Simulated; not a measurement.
# I6Cs2Te, r2SCAN: a self-consistent calculation at fixed positions

Program: an electronic-structure code (development build), plane waves with its own PAW datasets. The cell is a slab in vacuum. It was generated, and needn't be a real material.

## Input

Lengths are in Å, energies in eV and positions fractional. Keys for the starting density, mixing and convergence are left out.

```yaml
crystal:
  lattice:
    - [8.386519, 0.0, 0.0]
    - [-4.064646, -7.270061, 0.0]
    - [0.0, 0.0, 15.31875]
  atoms:
    - { symbol: I, position: [0.203329, 0.794535, 0.05161] }
    - { symbol: I, position: [0.206304, 0.295626, 0.057755] }
    - { symbol: I, position: [0.541986, 0.463783, 0.277554] }
    - { symbol: I, position: [0.545233, 0.965475, 0.273416] }
    - { symbol: I, position: [0.045731, 0.462306, 0.277336] }
    - { symbol: I, position: [0.708469, 0.791963, 0.054788] }
    - { symbol: Cs, position: [0.709413, 0.29491, 0.057094] }
    - { symbol: Cs, position: [0.04402, 0.960784, 0.280091] }
    - { symbol: Te, position: [0.708965, 0.292162, 0.38867] }
kpoints:
  mp_grid: { grid: [3, 3, 1], shift: [0.0, 0.5, 0.0] }
magnetization:
  spin_polarized: false
scf:
  occupations: { method: fermi_dirac }
  lower_state_search: "off"
hamiltonian:
  pseudopotentials: { kind: paw }
  xc: r2scan
basis:
  ecutwfc: 500
```

## Result

- Free energy: -63539.3692 eV per cell, -7059.9299 eV per atom (its zero depends on the PAW datasets)
- Energy extrapolated to zero smearing: -63539.1736 eV per cell
- Valence electrons: 136
- k-points at the start of the run: 5
- Spin: not polarised

Electrons near each atom are the smooth valence density's integral over a sphere (radii in Å: I 1.40, Cs 1.40, Te 1.40). The spheres may overlap, only waves up to 11 Å⁻¹ are summed, and the values aren't ionic charges.

| Atom | Electrons |
|---|---|
| I 1 | 14.98 |
| I 2 | 14.98 |
| I 3 | 14.98 |
| I 4 | 14.99 |
| I 5 | 14.99 |
| I 6 | 14.98 |
| Cs 7 | 6.66 |
| Cs 8 | 6.66 |
| Te 9 | 13.86 |

Long-wave Fourier components of the smooth valence density, as its integral over the cell times exp(-iG·r), in electrons:

| h k l | d, Å | Re | Im |
|---|---|---|---|
| 0 0 1 | 15.319 | 33.6 | -87.3 |
| 0 0 2 | 7.659 | -6.75 | -2.64 |
| 1 0 0 | 7.320 | -8.78 | 7.84 |
| 0 1 0 | 7.270 | -9.82 | -7.56 |
| 1 -1 0 | 7.209 | -12.0 | 1.22 |
| 1 0 1 | 6.605 | 14.6 | -8.66 |
| 1 0 -1 | 6.605 | -1.75 | -27.2 |
| 0 1 1 | 6.568 | -2.16 | 28.3 |
| 0 1 -1 | 6.568 | 15.0 | 8.82 |
| 1 -1 1 | 6.523 | 18.2 | 20.3 |
| 1 -1 -1 | 6.523 | 15.5 | -3.56 |
| 1 0 2 | 5.292 | -8.26 | -12.9 |
| 1 0 -2 | 5.292 | 26.6 | 0.96 |
| 0 1 2 | 5.273 | 25.4 | -0.84 |

This state isn't known to be the ground state.
